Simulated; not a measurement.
# Nb5O9Ba2, PBE: a self-consistent calculation at fixed positions

Program: an electronic-structure code (development build), plane waves with its own PAW datasets. The cell is strained, with displaced atoms. It was generated, and needn't be a real material.

## Input

Lengths are in Å, energies in eV and positions fractional. Keys for the starting density, mixing and convergence are left out.

```yaml
crystal:
  lattice:
    - [4.139963, 0.036574, -0.000142]
    - [0.036574, 4.051124, 0.030858]
    - [-0.000418, 0.090496, 12.149238]
  atoms:
    - { symbol: Nb, position: [0.952257, 0.469561, 0.490333] }
    - { symbol: Nb, position: [0.520691, 0.005282, 0.510153] }
    - { symbol: O, position: [0.986333, 0.002844, 0.498639] }
    - { symbol: O, position: [0.4939, 0.464572, 0.155465] }
    - { symbol: O, position: [0.494015, 0.507128, 0.856045] }
    - { symbol: Ba, position: [0.01955, 0.021198, 0.165539] }
    - { symbol: Ba, position: [0.943053, 0.0382, 0.847765] }
    - { symbol: Nb, position: [0.493024, 0.503228, 0.339065] }
    - { symbol: Nb, position: [0.497195, 0.492356, 0.671504] }
    - { symbol: Nb, position: [0.497394, 0.523806, 5.4e-05] }
    - { symbol: O, position: [0.490016, 0.97296, 0.999425] }
    - { symbol: O, position: [0.999246, 0.497522, 0.992238] }
    - { symbol: O, position: [0.492515, 0.015462, 0.295566] }
    - { symbol: O, position: [0.970324, 0.529632, 0.299234] }
    - { symbol: O, position: [0.481298, 0.969135, 0.705434] }
    - { symbol: O, position: [0.988188, 0.510228, 0.695902] }
kpoints:
  mp_grid: { grid: [4, 5, 2], shift: [0.5, 0.0, 0.0] }
magnetization:
  spin_polarized: false
scf:
  occupations: { method: fermi_dirac }
  lower_state_search: "off"
hamiltonian:
  pseudopotentials: { kind: paw }
  xc: pbe
basis:
  ecutwfc: 420
```

## Result

- Free energy: -39781.0280 eV per cell, -2486.3142 eV per atom (its zero depends on the PAW datasets)
- Energy extrapolated to zero smearing: -39780.9495 eV per cell
- Valence electrons: 139
- k-points at the start of the run: 20
- Spin: not polarised

Electrons near each atom are the smooth valence density's integral over a sphere (radii in Å: Nb 1.40, O 0.95, Ba 1.40). The spheres may overlap, only waves up to 11 Å⁻¹ are summed, and the values aren't ionic charges.

| Atom | Electrons |
|---|---|
| Nb 1 | 11.92 |
| Nb 2 | 11.83 |
| O 3 | 5.90 |
| O 4 | 5.77 |
| O 5 | 5.88 |
| Ba 6 | 7.50 |
| Ba 7 | 7.51 |
| Nb 8 | 11.70 |
| Nb 9 | 11.72 |
| Nb 10 | 12.78 |
| O 11 | 5.83 |
| O 12 | 5.76 |
| O 13 | 5.71 |
| O 14 | 5.72 |
| O 15 | 5.74 |
| O 16 | 5.70 |

Long-wave Fourier components of the smooth valence density, as the integral over the cell of the density times exp(-iG·r), in electrons:

| h k l | d, Å | Re | Im |
|---|---|---|---|
| 0 0 1 | 12.148 | -9.02 | -0.03 |
| 0 0 2 | 6.074 | 10.5 | 1.83 |
| 1 0 0 | 4.139 | -21.9 | 4.70 |
| 0 1 0 | 4.050 | -21.0 | -1.38 |
| 0 0 3 | 4.049 | 9.55 | 1.72 |
| 1 0 -1 | 3.919 | -4.03 | -2.71 |
| 1 0 1 | 3.918 | -6.52 | -5.34 |
| 0 1 1 | 3.860 | -5.99 | 2.39 |
| 0 1 -1 | 3.825 | -3.74 | 1.89 |
| 1 0 -2 | 3.421 | 6.40 | 1.62 |
| 1 0 2 | 3.420 | 1.72 | 4.52 |
| 0 1 2 | 3.393 | 2.86 | -2.72 |
| 0 1 -2 | 3.347 | 4.10 | 2.24 |
| 0 0 4 | 3.037 | 21.2 | 3.97 |

This state isn't known to be the ground state.
